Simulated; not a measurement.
# VGa11N12, r2SCAN: a self-consistent calculation at fixed positions

Program: an electronic-structure code (development build), plane waves with its own PAW datasets. The cell is a crystal's, with a point defect. It was generated, and needn't be a real material.

## Input

Lengths are in Å, energies in eV and positions fractional. Keys for the starting density, mixing and convergence are left out.

```yaml
crystal:
  lattice:
    - [0.0, 4.51309563, 4.51309563]
    - [4.51309563, 0.0, 4.51309563]
    - [6.76964345, 6.76964345, 0.0]
  atoms:
    - { symbol: V, position: [0.0, 0.0, 0.0], spin: 2.0 }
    - { symbol: Ga, position: [0.0, 0.0, 0.333333333] }
    - { symbol: Ga, position: [0.0, 0.0, 0.666666667] }
    - { symbol: Ga, position: [0.0, 0.5, 0.0] }
    - { symbol: Ga, position: [0.0, 0.5, 0.333333333] }
    - { symbol: Ga, position: [0.0, 0.5, 0.666666667] }
    - { symbol: Ga, position: [0.5, 0.0, 0.0] }
    - { symbol: Ga, position: [0.5, 0.0, 0.333333333] }
    - { symbol: Ga, position: [0.5, 0.0, 0.666666667] }
    - { symbol: Ga, position: [0.5, 0.5, 0.0] }
    - { symbol: Ga, position: [0.5, 0.5, 0.333333333] }
    - { symbol: Ga, position: [0.5, 0.5, 0.666666667] }
    - { symbol: "N", position: [0.132240103, 0.132240103, 0.088160068] }
    - { symbol: "N", position: [0.125, 0.125, 0.416666667] }
    - { symbol: "N", position: [0.132240103, 0.132240103, 0.735519795] }
    - { symbol: "N", position: [0.132240103, 0.603279692, 0.088160068] }
    - { symbol: "N", position: [0.125, 0.625, 0.416666667] }
    - { symbol: "N", position: [0.125, 0.625, 0.75] }
    - { symbol: "N", position: [0.603279692, 0.132240103, 0.088160068] }
    - { symbol: "N", position: [0.625, 0.125, 0.416666667] }
    - { symbol: "N", position: [0.625, 0.125, 0.75] }
    - { symbol: "N", position: [0.625, 0.625, 0.083333333] }
    - { symbol: "N", position: [0.625, 0.625, 0.416666667] }
    - { symbol: "N", position: [0.625, 0.625, 0.75] }
kpoints:
  mp_grid: { grid: [4, 4, 3], shift: [0.0, 0.0, 0.0] }
magnetization:
  spin_polarized: true
scf:
  occupations: { method: fermi_dirac }
hamiltonian:
  pseudopotentials: { kind: paw }
  xc: r2scan
basis:
  ecutwfc: 500
```

## Result

- Free energy: -49242.8423 eV per cell, -2051.7851 eV per atom (its zero depends on the PAW datasets)
- Energy extrapolated to zero smearing: -49242.8416 eV per cell
- Valence electrons: 216
- k-points at the start of the run: 17
- Spin: collinear

Electrons near each atom are the smooth valence density's integral over a sphere (radii in Å: V 1.40, Ga 1.40, N 1.02). The spheres may overlap, only waves up to 11 Å⁻¹ are summed, and the values aren't ionic charges. The spin moments are the program's own, from other spheres that don't overlap.

| Atom | Electrons | Spin moment, μB |
|---|---|---|
| V 1 | 12.46 | 1.58 |
| Ga 2 | 13.00 | 0.00 |
| Ga 3 | 13.00 | 0.00 |
| Ga 4 | 13.04 | 0.00 |
| Ga 5 | 12.99 | 0.00 |
| Ga 6 | 12.98 | 0.00 |
| Ga 7 | 13.04 | 0.00 |
| Ga 8 | 12.99 | 0.00 |
| Ga 9 | 12.98 | 0.00 |
| Ga 10 | 13.02 | 0.00 |
| Ga 11 | 12.93 | 0.00 |
| Ga 12 | 12.92 | 0.00 |
| N 13 | 5.06 | -0.02 |
| N 14 | 5.03 | 0.00 |
| N 15 | 5.06 | -0.02 |
| N 16 | 5.06 | -0.02 |
| N 17 | 5.03 | 0.00 |
| N 18 | 5.03 | 0.00 |
| N 19 | 5.06 | -0.02 |
| N 20 | 5.03 | 0.00 |
| N 21 | 5.03 | 0.00 |
| N 22 | 5.02 | 0.00 |
| N 23 | 5.02 | 0.00 |
| N 24 | 5.02 | 0.00 |

Long-wave Fourier components of the smooth valence density, as its integral over the cell times exp(-iG·r), in electrons:

| h k l | d, Å | Re | Im |
|---|---|---|---|
| 0 0 1 | 7.817 | -0.83 | -0.42 |
| 1 1 1 | 5.527 | -1.24 | 0.59 |
| 0 1 1 | 5.211 | -1.61 | -0.17 |
| 1 0 1 | 5.211 | -1.61 | -0.17 |
| 0 1 0 | 5.211 | -1.14 | -0.93 |
| 1 0 0 | 5.211 | -1.14 | -0.93 |
| 1 1 2 | 4.513 | -1.19 | 0.82 |
| 1 1 0 | 4.513 | -1.99 | 0.00 |
| 0 0 2 | 3.909 | -1.05 | -1.12 |
| 0 1 2 | 3.792 | -2.00 | -0.09 |
| 1 0 2 | 3.792 | -2.00 | -0.09 |
| 0 1 -1 | 3.792 | -1.01 | -0.37 |
| 1 0 -1 | 3.792 | -1.01 | -0.37 |
| 1 1 3 | 3.191 | -0.50 | 0.00 |

This state isn't known to be the ground state.
